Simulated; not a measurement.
# BaMg4Ge3, PBE: a self-consistent calculation at fixed positions

Program: an electronic-structure code (development build), plane waves with its own PAW datasets. The cell is strained, with displaced atoms. It was generated, and needn't be a real material.

## Input

Lengths are in Å, energies in eV and positions fractional. Keys for the starting density, mixing and convergence are left out.

```yaml
crystal:
  lattice:
    - [4.537371, 0.035363, -0.051936]
    - [0.035363, 4.711934, 0.095818]
    - [-0.098032, 0.180862, 8.714876]
  atoms:
    - { symbol: Ba, position: [0.012482, 0.018769, 0.997198] }
    - { symbol: Mg, position: [0.006904, 0.477827, 0.319352] }
    - { symbol: Mg, position: [0.505577, 0.01823, 0.315224] }
    - { symbol: Mg, position: [0.982551, 0.501404, 0.681583] }
    - { symbol: Mg, position: [0.500842, 0.987838, 0.67959] }
    - { symbol: Ge, position: [0.992743, 0.999632, 0.509325] }
    - { symbol: Ge, position: [0.488026, 0.493521, 0.142166] }
    - { symbol: Ge, position: [0.500658, 0.491699, 0.849717] }
kpoints:
  mp_grid: { grid: [4, 4, 2], shift: [0.5, 0.5, 0.0] }
magnetization:
  spin_polarized: false
scf:
  occupations: { method: fermi_dirac }
  lower_state_search: "off"
hamiltonian:
  pseudopotentials: { kind: paw }
  xc: pbe
basis:
  ecutwfc: 420
```

## Result

- Free energy: -26532.8318 eV per cell, -3316.6040 eV per atom (its zero depends on the PAW datasets)
- Energy extrapolated to zero smearing: -26532.8185 eV per cell
- Valence electrons: 92
- k-points at the start of the run: 16
- Spin: not polarised

Electrons near each atom are the smooth valence density's integral over a sphere (radii in Å: Ba 1.40, Mg 1.40, Ge 1.40). The spheres may overlap, only waves up to 11 Å⁻¹ are summed, and the values aren't ionic charges.

| Atom | Electrons |
|---|---|
| Ba 1 | 7.40 |
| Mg 2 | 8.94 |
| Mg 3 | 8.94 |
| Mg 4 | 8.99 |
| Mg 5 | 8.99 |
| Ge 6 | 13.02 |
| Ge 7 | 13.01 |
| Ge 8 | 13.03 |

Long-wave Fourier components of the smooth valence density, as the integral over the cell of the density times exp(-iG·r), in electrons:

| h k l | d, Å | Re | Im |
|---|---|---|---|
| 0 0 1 | 8.708 | -4.23 | 1.25 |
| 0 1 0 | 4.708 | -5.74 | -3.23 |
| 1 0 0 | 4.536 | -5.82 | 0.12 |
| 0 0 2 | 4.354 | -10.4 | -1.77 |
| 0 1 1 | 4.215 | -22.1 | -0.53 |
| 0 1 -1 | 4.072 | -17.3 | -0.99 |
| 1 0 -1 | 4.062 | -18.1 | -2.26 |
| 1 0 1 | 3.985 | -21.2 | -1.31 |
| 1 1 0 | 3.293 | 5.14 | 0.51 |
| 0 1 2 | 3.265 | 21.4 | -0.46 |
| 1 -1 0 | 3.241 | 5.12 | 0.86 |
| 1 0 -2 | 3.178 | 19.3 | 0.20 |
| 0 1 -2 | 3.133 | 16.8 | 1.76 |
| 1 0 2 | 3.105 | 18.9 | -0.59 |

This state isn't known to be the ground state.
